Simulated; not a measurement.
# S2O8Co2, a composed functional: a self-consistent calculation at fixed positions

Program: an electronic-structure code (development build), plane waves with its own PAW datasets. The cell is a crystal's, with a point defect. It was generated, and needn't be a real material. It carries a charge of -2 e.

## Input

Lengths are in Å, energies in eV and positions fractional. Keys for the starting density, mixing and convergence are left out.

```yaml
crystal:
  lattice:
    - [8.640742, 0.031622, -0.008549]
    - [0.024437, 6.606442, 0.016122]
    - [-0.532348, 0.009427, 4.699395]
  atoms:
    - { symbol: S, position: [0.304732, 0.24503, 0.982984] }
    - { symbol: O, position: [0.67303, 0.750367, 0.011793] }
    - { symbol: S, position: [0.383439, 0.223478, 0.698166] }
    - { symbol: O, position: [0.628446, 0.751836, 0.263679] }
    - { symbol: Co, position: [0.995126, 0.987242, 0.953768] }
    - { symbol: Co, position: [0.003096, 0.49971, 0.984382] }
    - { symbol: O, position: [0.147698, 0.242211, 0.945196] }
    - { symbol: O, position: [0.851273, 0.760878, 0.086346] }
    - { symbol: O, position: [0.38365, 0.060013, 0.096431] }
    - { symbol: O, position: [0.599246, 0.567003, 0.8685] }
    - { symbol: O, position: [0.635032, 0.918012, 0.845761] }
    - { symbol: O, position: [0.396839, 0.430984, 0.101432] }
kpoints:
  mp_grid: { grid: [2, 3, 4], shift: [0.0, 0.0, 0.5] }
magnetization:
  spin_polarized: false
scf:
  occupations: { method: fermi_dirac }
  lower_state_search: "off"
hamiltonian:
  pseudopotentials: { kind: paw }
  xc:
    exchange: { pbe: { weight: 1.0, kappa: 0.696, mu: 0.1077 } }
    correlation: lda
total_charge: -2
basis:
  ecutwfc: 420
```

## Result

- Free energy: -16500.2783 eV per cell, -1375.0232 eV per atom (its zero depends on the PAW datasets)
- Energy extrapolated to zero smearing: -16499.9097 eV per cell
- Valence electrons: 96
- k-points at the start of the run: 12
- Spin: not polarised

Electrons near each atom are the smooth valence density's integral over a sphere (radii in Å: S 1.32, O 0.95, Co 1.39). The spheres may overlap, only waves up to 11 Å⁻¹ are summed, and the values aren't ionic charges.

| Atom | Electrons |
|---|---|
| S 1 | 10.67 |
| O 2 | 6.20 |
| S 3 | 6.31 |
| O 4 | 5.85 |
| Co 5 | 16.12 |
| Co 6 | 16.06 |
| O 7 | 6.18 |
| O 8 | 5.56 |
| O 9 | 5.92 |
| O 10 | 5.49 |
| O 11 | 5.71 |
| O 12 | 5.78 |

Long-wave Fourier components of the smooth valence density, as the integral over the cell of the density times exp(-iG·r), in electrons:

| h k l | d, Å | Re | Im |
|---|---|---|---|
| 1 0 0 | 8.585 | 9.13 | 1.24 |
| 0 1 0 | 6.606 | 1.54 | 3.27 |
| 1 1 0 | 5.255 | -29.6 | 0.16 |
| 1 -1 0 | 5.216 | 31.1 | 0.90 |
| 0 0 1 | 4.699 | 60.7 | 5.60 |
| 1 0 -1 | 4.334 | 19.1 | -4.65 |
| 2 0 0 | 4.292 | 23.5 | -2.14 |
| 1 0 1 | 3.938 | 20.7 | 4.55 |
| 0 1 1 | 3.838 | 6.66 | 5.31 |
| 0 1 -1 | 3.820 | -7.75 | -1.35 |
| 1 -1 -1 | 3.625 | 17.8 | -0.62 |
| 1 1 -1 | 3.623 | -15.6 | -3.05 |
| 2 1 0 | 3.612 | 9.48 | 2.37 |
| 2 -1 0 | 3.587 | -15.3 | 2.21 |

This state isn't known to be the ground state. Spin polarisation was switched off, and a magnetic state may lie much lower.
